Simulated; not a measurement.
# In3Ho, r2SCAN: a self-consistent calculation at fixed positions

Program: an electronic-structure code (development build), plane waves with its own PAW datasets. The cell is a slab in vacuum. It was generated, and needn't be a real material.

## Input

Lengths are in Å, energies in eV and positions fractional. Keys for the starting density, mixing and convergence are left out.

```yaml
crystal:
  lattice:
    - [4.566985, 0.0, 0.0]
    - [0.000449, -4.560086, 0.0]
    - [0.0, 0.0, 19.40087245]
  atoms:
    - { symbol: In, position: [0.478005, 0.578975, 0.43812463] }
    - { symbol: In, position: [0.482759, 0.986819, 0.56187537] }
    - { symbol: In, position: [0.945474, 0.530944, 0.55911905] }
    - { symbol: Ho, position: [0.009701, 0.100332, 0.43973926] }
kpoints:
  mp_grid: { grid: [4, 4, 1], shift: [0.0, 0.5, 0.0] }
magnetization:
  spin_polarized: false
scf:
  occupations: { method: fermi_dirac, width: 0.0176 }
  lower_state_search: standard
hamiltonian:
  pseudopotentials: { kind: paw }
  xc: r2scan
efield:
  axis: 3
  dipole_correction: true
  amplitude: 0.046
basis:
  ecutwfc: 500
```

## Result

- Free energy: -28162.6478 eV per cell, -7040.6620 eV per atom (its zero depends on the PAW datasets)
- Energy extrapolated to zero smearing: -28162.6286 eV per cell
- Valence electrons: 60
- k-points at the start of the run: 8
- Spin: not polarised

Electrons near each atom are the smooth valence density's integral over a sphere (radii in Å: In 1.40, Ho 1.40). The spheres may overlap, only waves up to 11 Å⁻¹ are summed, and the values aren't ionic charges.

| Atom | Electrons |
|---|---|
| In 1 | 11.50 |
| In 2 | 11.39 |
| In 3 | 11.40 |
| Ho 4 | 18.87 |

Long-wave Fourier components of the smooth valence density, as its integral over the cell times exp(-iG·r), in electrons:

| h k l | d, Å | Re | Im |
|---|---|---|---|
| 0 0 1 | 19.401 | -54.8 | -2.99 |
| 0 0 2 | 9.700 | 40.8 | 5.40 |
| 0 0 3 | 6.467 | -21.9 | -6.82 |
| 0 0 4 | 4.850 | 2.31 | 7.11 |
| 1 0 0 | 4.567 | 6.23 | -0.15 |
| 0 1 0 | 4.560 | 4.77 | -2.35 |
| 1 0 1 | 4.446 | -7.61 | -2.49 |
| 1 0 -1 | 4.446 | -4.17 | 2.74 |
| 0 1 1 | 4.439 | -7.22 | 0.88 |
| 0 1 -1 | 4.439 | -1.64 | 3.56 |
| 1 0 2 | 4.132 | 7.97 | 4.79 |
| 1 0 -2 | 4.132 | 1.83 | -4.88 |
| 0 1 2 | 4.127 | 8.51 | 0.76 |
| 0 1 -2 | 4.127 | -1.66 | -4.43 |

This state isn't known to be the ground state.
